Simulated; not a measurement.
# Mn2Nb2F12, PBE: a self-consistent calculation at fixed positions

Program: an electronic-structure code (development build), plane waves with its own PAW datasets. The cell is a slab in vacuum. It was generated, and needn't be a real material.

## Input

Lengths are in Å, energies in eV and positions fractional. Keys for the starting density, mixing and convergence are left out.

```yaml
crystal:
  lattice:
    - [5.457655, 0.0, 0.0]
    - [-2.52829, -5.0013, 0.0]
    - [0.0, 0.0, 21.336314]
  atoms:
    - { symbol: Mn, position: [0.77624, 0.242664, 0.168282] }
    - { symbol: Mn, position: [0.150482, 0.913803, 0.376199] }
    - { symbol: Nb, position: [0.11053, 0.877326, 0.0582] }
    - { symbol: Nb, position: [0.459435, 0.56649, 0.271493] }
    - { symbol: F, position: [0.49046, 0.102799, 0.092081] }
    - { symbol: F, position: [0.841064, 0.760674, 0.296138] }
    - { symbol: F, position: [0.982003, 0.040762, 0.130884] }
    - { symbol: F, position: [0.367673, 0.692955, 0.350012] }
    - { symbol: F, position: [0.142027, 0.210701, 0.010431] }
    - { symbol: F, position: [0.503305, 0.907087, 0.227504] }
    - { symbol: F, position: [0.683541, 0.70488, 0.025135] }
    - { symbol: F, position: [0.061299, 0.36436, 0.241271] }
    - { symbol: F, position: [0.564678, 0.410631, 0.196769] }
    - { symbol: F, position: [0.925699, 0.10022, 0.414867] }
    - { symbol: F, position: [0.051643, 0.603039, 0.113691] }
    - { symbol: F, position: [0.409759, 0.233117, 0.319637] }
kpoints:
  mp_grid: { grid: [4, 4, 1], shift: [0.5, 0.0, 0.0] }
magnetization:
  spin_polarized: false
scf:
  occupations: { method: fermi_dirac }
  lower_state_search: "off"
hamiltonian:
  pseudopotentials: { kind: paw }
  xc: pbe
basis:
  ecutwfc: 420
```

## Result

- Free energy: -26602.2553 eV per cell, -1662.6410 eV per atom (its zero depends on the PAW datasets)
- Energy extrapolated to zero smearing: -26601.8654 eV per cell
- Valence electrons: 140
- k-points at the start of the run: 8
- Spin: not polarised

Electrons near each atom are the smooth valence density's integral over a sphere (radii in Å: Mn 1.40, Nb 1.40, F 0.96). The spheres may overlap, only waves up to 11 Å⁻¹ are summed, and the values aren't ionic charges.

| Atom | Electrons |
|---|---|
| Mn 1 | 14.37 |
| Mn 2 | 13.88 |
| Nb 3 | 11.40 |
| Nb 4 | 11.62 |
| F 5 | 6.69 |
| F 6 | 6.71 |
| F 7 | 6.68 |
| F 8 | 6.71 |
| F 9 | 6.63 |
| F 10 | 6.69 |
| F 11 | 6.60 |
| F 12 | 6.70 |
| F 13 | 6.75 |
| F 14 | 6.59 |
| F 15 | 6.75 |
| F 16 | 6.69 |

Long-wave Fourier components of the smooth valence density, as the integral over the cell of the density times exp(-iG·r), in electrons:

| h k l | d, Å | Re | Im |
|---|---|---|---|
| 0 0 1 | 21.336 | 25.2 | -98.1 |
| 0 0 2 | 10.668 | -21.0 | -11.0 |
| 0 0 3 | 7.112 | 16.5 | -16.4 |
| 0 0 4 | 5.334 | -8.86 | -13.8 |
| 0 1 0 | 5.001 | 15.5 | -0.12 |
| 1 0 0 | 4.871 | 8.14 | -6.34 |
| 0 1 1 | 4.869 | -2.18 | -10.7 |
| 0 1 -1 | 4.869 | 1.46 | -3.28 |
| 1 0 1 | 4.748 | 3.51 | 11.0 |
| 1 0 -1 | 4.748 | 6.29 | 5.95 |
| 1 -1 0 | 4.709 | 9.48 | -6.17 |
| 1 -1 1 | 4.599 | -3.78 | -5.05 |
| 1 -1 -1 | 4.599 | -0.84 | -5.02 |
| 0 1 2 | 4.528 | 2.68 | 8.91 |

This state isn't known to be the ground state. Spin polarisation was switched off, and a magnetic state may lie much lower.
